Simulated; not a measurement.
# GaAsZn2SrSb2, PBEsol: a self-consistent calculation at fixed positions

Program: an electronic-structure code (development build), plane waves with its own PAW datasets. The cell is a stack of two films. It was generated, and needn't be a real material.

## Input

Lengths are in Å, energies in eV and positions fractional. Keys for the starting density, mixing and convergence are left out.

```yaml
crystal:
  lattice:
    - [4.114084, -0.048812, -0.076466]
    - [2.014768, 3.661761, -0.108878]
    - [-0.221765, -0.236577, 12.360384]
  atoms:
    - { symbol: Ga, position: [0.797523, 0.806024, 0.09294] }
    - { symbol: As, position: [0.163884, 0.123371, 0.153042] }
    - { symbol: Zn, position: [0.875175, 0.725549, 0.623706] }
    - { symbol: Zn, position: [0.187155, 0.043246, 0.448475] }
    - { symbol: Sr, position: [0.517394, 0.390027, 0.888355] }
    - { symbol: Sb, position: [0.889235, 0.675607, 0.369098] }
    - { symbol: Sb, position: [0.202931, 0.018207, 0.688911] }
kpoints:
  mp_grid: { grid: [5, 5, 2], shift: [0.5, 0.0, 0.5] }
magnetization:
  spin_polarized: false
scf:
  occupations: { method: fermi_dirac, width: 0.0524 }
  lower_state_search: "off"
hamiltonian:
  pseudopotentials: { kind: paw }
  xc: pbesol
basis:
  ecutwfc: 420
```

## Result

- Free energy: -31426.8028 eV per cell, -4489.5433 eV per atom (its zero depends on the PAW datasets)
- Energy extrapolated to zero smearing: -31426.7834 eV per cell
- Valence electrons: 92
- k-points at the start of the run: 25
- Spin: not polarised

Electrons near each atom are the smooth valence density's integral over a sphere (radii in Å: Ga 1.40, As 1.40, Zn 1.40, Sr 1.40, Sb 1.40). The spheres may overlap, only waves up to 11 Å⁻¹ are summed, and the values aren't ionic charges.

| Atom | Electrons |
|---|---|
| Ga 1 | 12.02 |
| As 2 | 13.96 |
| Zn 3 | 11.43 |
| Zn 4 | 11.30 |
| Sr 5 | 7.99 |
| Sb 6 | 13.13 |
| Sb 7 | 13.34 |

Long-wave Fourier components of the smooth valence density, as its integral over the cell times exp(-iG·r), in electrons:

| h k l | d, Å | Re | Im |
|---|---|---|---|
| 0 0 1 | 12.347 | -8.63 | -5.60 |
| 0 0 2 | 6.174 | -0.23 | -16.0 |
| 0 0 3 | 4.116 | 3.52 | -20.5 |
| 0 1 0 | 3.683 | 20.4 | 12.6 |
| 1 0 0 | 3.628 | 24.0 | -4.77 |
| 0 1 -1 | 3.568 | -5.33 | -6.96 |
| 1 1 0 | 3.553 | -19.5 | -11.4 |
| 1 0 -1 | 3.494 | -16.0 | 14.6 |
| 0 1 1 | 3.493 | -2.32 | -11.2 |
| 1 0 1 | 3.468 | -9.14 | -3.69 |
| 1 1 -1 | 3.462 | 7.12 | -5.34 |
| 1 1 1 | 3.369 | 2.86 | 18.4 |
| 0 1 -2 | 3.219 | -6.99 | 21.9 |
| 1 1 -2 | 3.150 | 5.29 | -5.34 |

This state isn't known to be the ground state.
